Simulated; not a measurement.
# Se4Ag6Cs2, r2SCAN: a self-consistent calculation at fixed positions

Program: an electronic-structure code (development build), plane waves with its own PAW datasets. The cell is a slab in vacuum. It was generated, and needn't be a real material.

## Input

Lengths are in Å, energies in eV and positions fractional. Keys for the starting density, mixing and convergence are left out.

```yaml
crystal:
  lattice:
    - [14.989743, 0.0, 0.0]
    - [-0.676448, -4.455398, 0.0]
    - [0.0, 0.0, 21.22233986]
  atoms:
    - { symbol: Se, position: [0.881426, 0.423335, 0.59947866] }
    - { symbol: Se, position: [0.648193, 0.820337, 0.40052134] }
    - { symbol: Se, position: [0.426834, 0.689157, 0.5600416] }
    - { symbol: Se, position: [0.107629, 0.556502, 0.45282968] }
    - { symbol: Ag, position: [0.368221, 0.189911, 0.489449] }
    - { symbol: Ag, position: [0.153814, 0.062734, 0.5106813] }
    - { symbol: Ag, position: [0.054588, 0.567452, 0.57485397] }
    - { symbol: Ag, position: [0.460087, 0.73295, 0.43405229] }
    - { symbol: Ag, position: [0.247372, 0.58271, 0.58321031] }
    - { symbol: Ag, position: [0.27312, 0.622492, 0.43645643] }
    - { symbol: Cs, position: [0.625373, 0.286256, 0.55282986] }
    - { symbol: Cs, position: [0.907085, 0.929271, 0.45868434] }
kpoints:
  mp_grid: { grid: [2, 4, 1], shift: [0.5, 0.0, 0.0] }
magnetization:
  spin_polarized: false
scf:
  occupations: { method: fermi_dirac }
  lower_state_search: "off"
hamiltonian:
  pseudopotentials: { kind: paw }
  xc: r2scan
efield:
  axis: 3
  dipole_correction: true
basis:
  ecutwfc: 500
```

## Result

- Free energy: -78907.4536 eV per cell, -6575.6211 eV per atom (its zero depends on the PAW datasets)
- Energy extrapolated to zero smearing: -78907.3261 eV per cell
- Valence electrons: 196
- k-points at the start of the run: 4
- Spin: not polarised

Electrons near each atom are the smooth valence density's integral over a sphere (radii in Å: Se 1.40, Ag 1.40, Cs 1.40). The spheres may overlap, only waves up to 11 Å⁻¹ are summed, and the values aren't ionic charges.

| Atom | Electrons |
|---|---|
| Se 1 | 14.79 |
| Se 2 | 14.71 |
| Se 3 | 14.91 |
| Se 4 | 15.04 |
| Ag 5 | 17.94 |
| Ag 6 | 17.99 |
| Ag 7 | 17.96 |
| Ag 8 | 17.92 |
| Ag 9 | 17.89 |
| Ag 10 | 18.02 |
| Cs 11 | 6.67 |
| Cs 12 | 6.68 |

Long-wave Fourier components of the smooth valence density, as the integral over the cell of the density times exp(-iG·r), in electrons:

| h k l | d, Å | Re | Im |
|---|---|---|---|
| 0 0 1 | 21.222 | -177 | 4.85 |
| 1 0 0 | 14.820 | -3.48 | -59.7 |
| 1 0 1 | 12.150 | 6.87 | 76.1 |
| 1 0 -1 | 12.150 | 0.21 | 40.4 |
| 0 0 2 | 10.611 | 128 | -6.98 |
| 1 0 2 | 8.628 | -8.06 | -82.2 |
| 1 0 -2 | 8.628 | 0.97 | -24.9 |
| 2 0 0 | 7.410 | -1.11 | 0.23 |
| 0 0 3 | 7.074 | -64.7 | 4.87 |
| 2 0 1 | 6.996 | -8.60 | 2.14 |
| 2 0 -1 | 6.996 | 9.65 | -2.64 |
| 1 0 3 | 6.384 | 5.56 | 73.1 |
| 1 0 -3 | 6.384 | 0.64 | 16.0 |
| 2 0 2 | 6.075 | 13.8 | -3.87 |

This state isn't known to be the ground state.
